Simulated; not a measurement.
# Os2Sm4O8, r2SCAN: a self-consistent calculation at fixed positions

Program: an electronic-structure code (development build), plane waves with its own PAW datasets. The cell is a known structure type with other elements put in, at an estimated volume. It was generated, and needn't be a real material.

## Input

Lengths are in Å, energies in eV and positions fractional. Keys for the starting density, mixing and convergence are left out.

```yaml
crystal:
  lattice:
    - [-5.398328, 0.0, 0.0]
    - [0.0, -5.599427, 0.0]
    - [2.699164, 0.0, 6.079582]
  atoms:
    - { symbol: Os, position: [0.0, 0.0, 0.0] }
    - { symbol: Os, position: [0.5, 0.5, 0.0] }
    - { symbol: Sm, position: [0.3632, 0.015, 0.7264] }
    - { symbol: Sm, position: [0.8632, 0.485, 0.7264] }
    - { symbol: Sm, position: [0.6368, 0.985, 0.2736] }
    - { symbol: Sm, position: [0.1368, 0.515, 0.2736] }
    - { symbol: O, position: [0.7321, 0.75, 0.9642] }
    - { symbol: O, position: [0.7679, 0.25, 0.0358] }
    - { symbol: O, position: [0.2679, 0.25, 0.0358] }
    - { symbol: O, position: [0.2321, 0.75, 0.9642] }
    - { symbol: O, position: [0.1794, 0.937, 0.3588] }
    - { symbol: O, position: [0.6794, 0.563, 0.3588] }
    - { symbol: O, position: [0.8206, 0.063, 0.6412] }
    - { symbol: O, position: [0.3206, 0.437, 0.6412] }
kpoints:
  mp_grid: { grid: [4, 3, 3], shift: [0.0, 0.0, 0.5] }
magnetization:
  spin_polarized: false
scf:
  occupations: { method: gaussian, width: 0.063 }
  lower_state_search: standard
hamiltonian:
  pseudopotentials: { kind: paw }
  xc: r2scan
total_charge: 1
basis:
  ecutwfc: 500
```

## Result

- Free energy: -60384.2177 eV per cell, -4313.1584 eV per atom (its zero depends on the PAW datasets)
- Energy extrapolated to zero smearing: -60384.1823 eV per cell
- Valence electrons: 143
- k-points at the start of the run: 14
- Spin: not polarised

Electrons near each atom are the smooth valence density's integral over a sphere (radii in Å: Os 1.40, Sm 1.40, O 0.95). The spheres may overlap, only waves up to 11 Å⁻¹ are summed, and the values aren't ionic charges.

| Atom | Electrons |
|---|---|
| Os 1 | 15.44 |
| Os 2 | 15.44 |
| Sm 3 | 13.69 |
| Sm 4 | 13.69 |
| Sm 5 | 13.69 |
| Sm 6 | 13.69 |
| O 7 | 5.86 |
| O 8 | 5.86 |
| O 9 | 5.86 |
| O 10 | 5.86 |
| O 11 | 5.65 |
| O 12 | 5.65 |
| O 13 | 5.65 |
| O 14 | 5.65 |

Long-wave Fourier components of the smooth valence density, as its integral over the cell times exp(-iG·r), in electrons:

| h k l | d, Å | Re | Im |
|---|---|---|---|
| 0 0 1 | 6.080 | 27.0 | 0.00 |
| 0 1 1 | 4.119 | 5.84 | 0.00 |
| 0 1 -1 | 4.119 | -5.84 | 0.00 |
| 1 1 0 | 3.702 | 2.55 | 0.00 |
| 1 1 -1 | 3.702 | 2.56 | 0.00 |
| 1 -1 0 | 3.702 | 2.55 | 0.00 |
| 1 -1 -1 | 3.702 | 2.56 | 0.00 |
| 0 0 2 | 3.040 | -2.86 | 0.00 |
| 1 1 1 | 2.805 | 28.6 | 0.00 |
| 1 1 -2 | 2.805 | 28.6 | 0.00 |
| 1 -1 1 | 2.805 | 28.6 | 0.00 |
| 1 -1 -2 | 2.805 | 28.6 | 0.00 |
| 0 2 0 | 2.800 | 43.8 | 0.00 |
| 2 0 -1 | 2.699 | 47.4 | 0.00 |

This state isn't known to be the ground state.
